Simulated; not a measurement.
# Se2K2Cu2, r2SCAN: a self-consistent calculation at fixed positions

Program: an electronic-structure code (development build), plane waves with its own PAW datasets. The cell is strained, with displaced atoms. It was generated, and needn't be a real material.

## Input

Lengths are in Å, energies in eV and positions fractional. Keys for the starting density, mixing and convergence are left out.

```yaml
crystal:
  lattice:
    - [4.301422, 0.052103, -0.065141]
    - [-2.105588, 3.60384, 0.05486]
    - [-0.14867, 0.058741, 9.156924]
  atoms:
    - { symbol: Se, position: [0.324276, 0.668063, 0.242556] }
    - { symbol: Se, position: [0.637682, 0.310506, 0.748395] }
    - { symbol: K, position: [0.987182, 3.0e-05, 0.000768] }
    - { symbol: K, position: [0.994656, 0.020633, 0.503241] }
    - { symbol: Cu, position: [0.30851, 0.625938, 0.735194] }
    - { symbol: Cu, position: [0.698213, 0.328542, 0.239335] }
kpoints:
  mp_grid: { grid: [5, 5, 2], shift: [0.5, 0.5, 0.5] }
magnetization:
  spin_polarized: false
scf:
  occupations: { method: gaussian, width: 0.0472 }
  lower_state_search: "off"
hamiltonian:
  pseudopotentials: { kind: paw }
  xc: r2scan
basis:
  ecutwfc: 500
```

## Result

- Free energy: -27308.3132 eV per cell, -4551.3855 eV per atom (its zero depends on the PAW datasets)
- Energy extrapolated to zero smearing: -27308.3132 eV per cell
- Valence electrons: 88
- k-points at the start of the run: 25
- Spin: not polarised

Electrons near each atom are the smooth valence density's integral over a sphere (radii in Å: Se 1.40, K 1.40, Cu 1.40). The spheres may overlap, only waves up to 11 Å⁻¹ are summed, and the values aren't ionic charges.

| Atom | Electrons |
|---|---|
| Se 1 | 15.16 |
| Se 2 | 15.16 |
| K 3 | 7.87 |
| K 4 | 7.87 |
| Cu 5 | 18.50 |
| Cu 6 | 18.51 |

Long-wave Fourier components of the smooth valence density, as the integral over the cell of the density times exp(-iG·r), in electrons:

| h k l | d, Å | Re | Im |
|---|---|---|---|
| 0 0 1 | 9.153 | 0.09 | 0.10 |
| 0 0 2 | 4.577 | -46.6 | -7.22 |
| 1 0 0 | 3.740 | -12.5 | -0.73 |
| 1 -1 0 | 3.659 | -18.1 | 3.65 |
| 0 1 0 | 3.629 | -17.4 | -4.14 |
| 1 0 -1 | 3.487 | -9.25 | 4.92 |
| 1 -1 -1 | 3.438 | 4.56 | -7.31 |
| 1 0 1 | 3.437 | 9.27 | -0.90 |
| 0 1 1 | 3.389 | -2.80 | -2.59 |
| 1 -1 1 | 3.359 | -5.25 | 3.37 |
| 0 1 -1 | 3.358 | 3.51 | 1.37 |
| 0 0 3 | 3.051 | -0.06 | 0.41 |
| 1 0 -2 | 2.926 | 32.6 | -0.30 |
| 1 -1 -2 | 2.906 | 34.5 | -3.51 |

This state isn't known to be the ground state.
